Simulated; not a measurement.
# PtOsF6, a composed functional: a self-consistent calculation at fixed positions

Program: an electronic-structure code (development build), plane waves with its own PAW datasets. The cell is a known structure type with other elements put in, at an estimated volume. It was generated, and needn't be a real material.

## Input

Lengths are in Å, energies in eV and positions fractional. Keys for the starting density, mixing and convergence are left out.

```yaml
crystal:
  lattice:
    - [5.007904, 0.0, 0.0]
    - [-2.503952, 4.336975, 0.0]
    - [0.0, -2.891313, 4.610607]
  atoms:
    - { symbol: Pt, position: [0.0, 0.0, 0.0] }
    - { symbol: Os, position: [0.5, 0.0, 0.5] }
    - { symbol: F, position: [0.236, 0.876, 0.751] }
    - { symbol: F, position: [0.875, 0.111, 0.751] }
    - { symbol: F, position: [0.64, 0.515, 0.751] }
    - { symbol: F, position: [0.764, 0.124, 0.249] }
    - { symbol: F, position: [0.125, 0.889, 0.249] }
    - { symbol: F, position: [0.36, 0.485, 0.249] }
kpoints:
  mp_grid: { grid: [4, 5, 4], shift: [0.0, 0.0, 0.5] }
magnetization:
  spin_polarized: false
scf:
  occupations: { method: fermi_dirac }
  lower_state_search: "off"
hamiltonian:
  pseudopotentials: { kind: paw }
  xc:
    exchange: { pbe: { weight: 1.0, kappa: 0.558, mu: 0.1878 } }
    correlation: lda
basis:
  ecutwfc: 420
```

## Result

- Free energy: -28844.3605 eV per cell, -3605.5451 eV per atom (its zero depends on the PAW datasets)
- Energy extrapolated to zero smearing: -28844.3330 eV per cell
- Valence electrons: 76
- k-points at the start of the run: 40
- Spin: not polarised

Electrons near each atom are the smooth valence density's integral over a sphere (radii in Å: Pt 1.40, Os 1.40, F 0.96). The spheres may overlap, only waves up to 11 Å⁻¹ are summed, and the values aren't ionic charges.

| Atom | Electrons |
|---|---|
| Pt 1 | 18.10 |
| Os 2 | 15.22 |
| F 3 | 6.83 |
| F 4 | 6.83 |
| F 5 | 6.83 |
| F 6 | 6.83 |
| F 7 | 6.83 |
| F 8 | 6.83 |

Long-wave Fourier components of the smooth valence density, as its integral over the cell times exp(-iG·r), in electrons:

| h k l | d, Å | Re | Im |
|---|---|---|---|
| 0 0 1 | 4.611 | 2.04 | 0.00 |
| 0 1 -1 | 4.138 | 3.72 | 0.00 |
| 1 0 0 | 4.138 | 3.72 | 0.00 |
| 1 -1 0 | 4.138 | 3.72 | 0.00 |
| 0 1 0 | 3.674 | 28.7 | 0.00 |
| 1 0 -1 | 3.674 | 28.7 | 0.00 |
| 1 -1 1 | 3.674 | 28.7 | 0.00 |
| 0 1 -2 | 2.704 | 12.9 | 0.00 |
| 1 0 1 | 2.704 | 12.9 | 0.00 |
| 1 -1 -1 | 2.704 | 12.9 | 0.00 |
| 1 1 -1 | 2.504 | 2.97 | 0.00 |
| 1 -2 1 | 2.504 | 2.97 | 0.00 |
| 2 -1 0 | 2.504 | 2.97 | 0.00 |
| 0 1 1 | 2.332 | 0.06 | 0.00 |

This state isn't known to be the ground state.
